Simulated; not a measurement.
# LiClO4Bi2, a composed functional: a self-consistent calculation at fixed positions

Program: an electronic-structure code (development build), plane waves with its own PAW datasets. The cell is a known structure type with other elements put in, at an estimated volume, with no exact symmetry. It was generated, and needn't be a real material.

## Input

Lengths are in Å, energies in eV and positions fractional. Keys for the starting density, mixing and convergence are left out.

```yaml
crystal:
  lattice:
    - [3.82856168, -0.01780266, -0.02341061]
    - [-0.01780266, 3.94227081, 0.06291805]
    - [-0.05403694, 0.14522832, 8.80071549]
  atoms:
    - { symbol: Li, position: [0.983388, 0.986112, 0.984991] }
    - { symbol: Cl, position: [0.000604, 0.04161, 0.487792] }
    - { symbol: O, position: [0.489909, 0.057963, 0.849016] }
    - { symbol: O, position: [0.949838, 0.560429, 0.844474] }
    - { symbol: O, position: [0.49515, 0.069945, 0.146151] }
    - { symbol: O, position: [0.965885, 0.425551, 0.150632] }
    - { symbol: Bi, position: [0.560454, 0.467541, 0.716913] }
    - { symbol: Bi, position: [0.550638, 0.477114, 0.300217] }
kpoints:
  mp_grid: { grid: [5, 5, 2], shift: [0.0, 0.0, 0.0] }
magnetization:
  spin_polarized: false
scf:
  occupations: { method: cold, width: 0.2676 }
  lower_state_search: "off"
hamiltonian:
  pseudopotentials: { kind: paw }
  xc: { exchange: rpw86, correlation: lda }
basis:
  ecutwfc: 420
```

## Result

- Free energy: -28803.0909 eV per cell, -3600.3864 eV per atom (its zero depends on the PAW datasets)
- Energy extrapolated to zero smearing: -28803.0930 eV per cell
- Valence electrons: 64
- k-points at the start of the run: 26
- Spin: not polarised

Electrons near each atom are the smooth valence density's integral over a sphere (radii in Å: Li 1.40, Cl 1.28, O 0.95, Bi 1.40). The spheres may overlap, only waves up to 11 Å⁻¹ are summed, and the values aren't ionic charges.

| Atom | Electrons |
|---|---|
| Li 1 | 2.70 |
| Cl 2 | 6.27 |
| O 3 | 5.61 |
| O 4 | 5.68 |
| O 5 | 5.47 |
| O 6 | 5.51 |
| Bi 7 | 13.12 |
| Bi 8 | 12.72 |

Long-wave Fourier components of the smooth valence density, as its integral over the cell times exp(-iG·r), in electrons:

| h k l | d, Å | Re | Im |
|---|---|---|---|
| 0 0 1 | 8.797 | 2.96 | 0.41 |
| 0 0 2 | 4.398 | -17.6 | 3.03 |
| 0 1 0 | 3.941 | -12.6 | -8.79 |
| 1 0 0 | 3.828 | -11.8 | 8.90 |
| 0 1 1 | 3.640 | -0.30 | -0.81 |
| 0 1 -1 | 3.554 | 5.90 | -0.17 |
| 1 0 -1 | 3.526 | 2.69 | 0.18 |
| 1 0 1 | 3.495 | 0.95 | -0.45 |
| 0 1 2 | 2.983 | 15.1 | 2.02 |
| 0 0 3 | 2.932 | -7.59 | -2.72 |
| 1 0 -2 | 2.905 | 17.5 | -4.32 |
| 0 1 -2 | 2.889 | 21.6 | 2.99 |
| 1 0 2 | 2.871 | 16.2 | -5.40 |
| 1 -1 0 | 2.758 | 2.37 | -11.5 |

This state isn't known to be the ground state.
